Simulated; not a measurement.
# Ni2Se2H, PBE with spin-orbit coupling: a self-consistent calculation at fixed positions

Program: an electronic-structure code (development build), plane waves with its own PAW datasets. The cell is a known structure type with other elements put in, at an estimated volume. It was generated, and needn't be a real material.

## Input

Lengths are in Å, energies in eV and positions fractional. Keys for the starting density, mixing and convergence are left out.

```yaml
crystal:
  lattice:
    - [0.0, 3.589439, 0.0]
    - [3.589439, 0.0, 0.0]
    - [1.79472, 1.79472, -6.043927]
  atoms:
    - { symbol: Ni, position: [0.75, 0.25, 0.5] }
    - { symbol: Ni, position: [0.25, 0.75, 0.5] }
    - { symbol: Se, position: [0.36, 0.36, 0.28] }
    - { symbol: Se, position: [0.64, 0.64, 0.72] }
    - { symbol: H, position: [0.0, 0.0, 0.0] }
kpoints:
  mp_grid: { grid: [5, 5, 3], shift: [0.0, 0.0, 0.5] }
magnetization:
  noncollinear: true
  spin_orbit: true
scf:
  occupations: { method: fermi_dirac }
hamiltonian:
  pseudopotentials: { kind: paw_fr }
  xc: pbe
basis:
  ecutwfc: 420
```

## Result

- Free energy: -22632.7064 eV per cell, -4526.5413 eV per atom (its zero depends on the PAW datasets)
- Energy extrapolated to zero smearing: -22632.6318 eV per cell
- Valence electrons: 69
- k-points at the start of the run: 24
- Spin: spinor wavefunctions, with every site's spin moment under 0.01 μB

Electrons near each atom are the smooth valence density's integral over a sphere (radii in Å: Ni 1.38, Se 1.40, H 0.66). The spheres may overlap, only waves up to 11 Å⁻¹ are summed, and the values aren't ionic charges.

| Atom | Electrons |
|---|---|
| Ni 1 | 18.42 |
| Ni 2 | 18.42 |
| Se 3 | 15.36 |
| Se 4 | 15.36 |
| H 5 | 0.48 |

Long-wave Fourier components of the smooth valence density, as its integral over the cell times exp(-iG·r), in electrons:

| h k l | d, Å | Re | Im |
|---|---|---|---|
| 0 0 1 | 6.044 | -37.6 | 0.00 |
| 0 1 0 | 3.441 | -14.2 | 0.00 |
| 0 1 1 | 3.441 | -14.2 | 0.00 |
| 1 0 0 | 3.441 | -14.2 | 0.00 |
| 1 0 1 | 3.441 | -14.2 | 0.00 |
| 0 0 2 | 3.022 | 7.79 | 0.00 |
| 0 1 2 | 2.680 | 18.2 | 0.00 |
| 0 1 -1 | 2.680 | 18.2 | 0.00 |
| 1 0 2 | 2.680 | 18.2 | 0.00 |
| 1 0 -1 | 2.680 | 18.2 | 0.00 |
| 1 1 1 | 2.538 | -5.06 | 0.00 |
| 1 -1 0 | 2.538 | -5.06 | 0.00 |
| 1 -1 1 | 2.340 | 20.6 | 0.00 |
| 1 -1 -1 | 2.340 | 20.6 | 0.00 |

A later search on this cell and these settings reached a state 13 meV per atom lower, so the state above isn't the ground state.
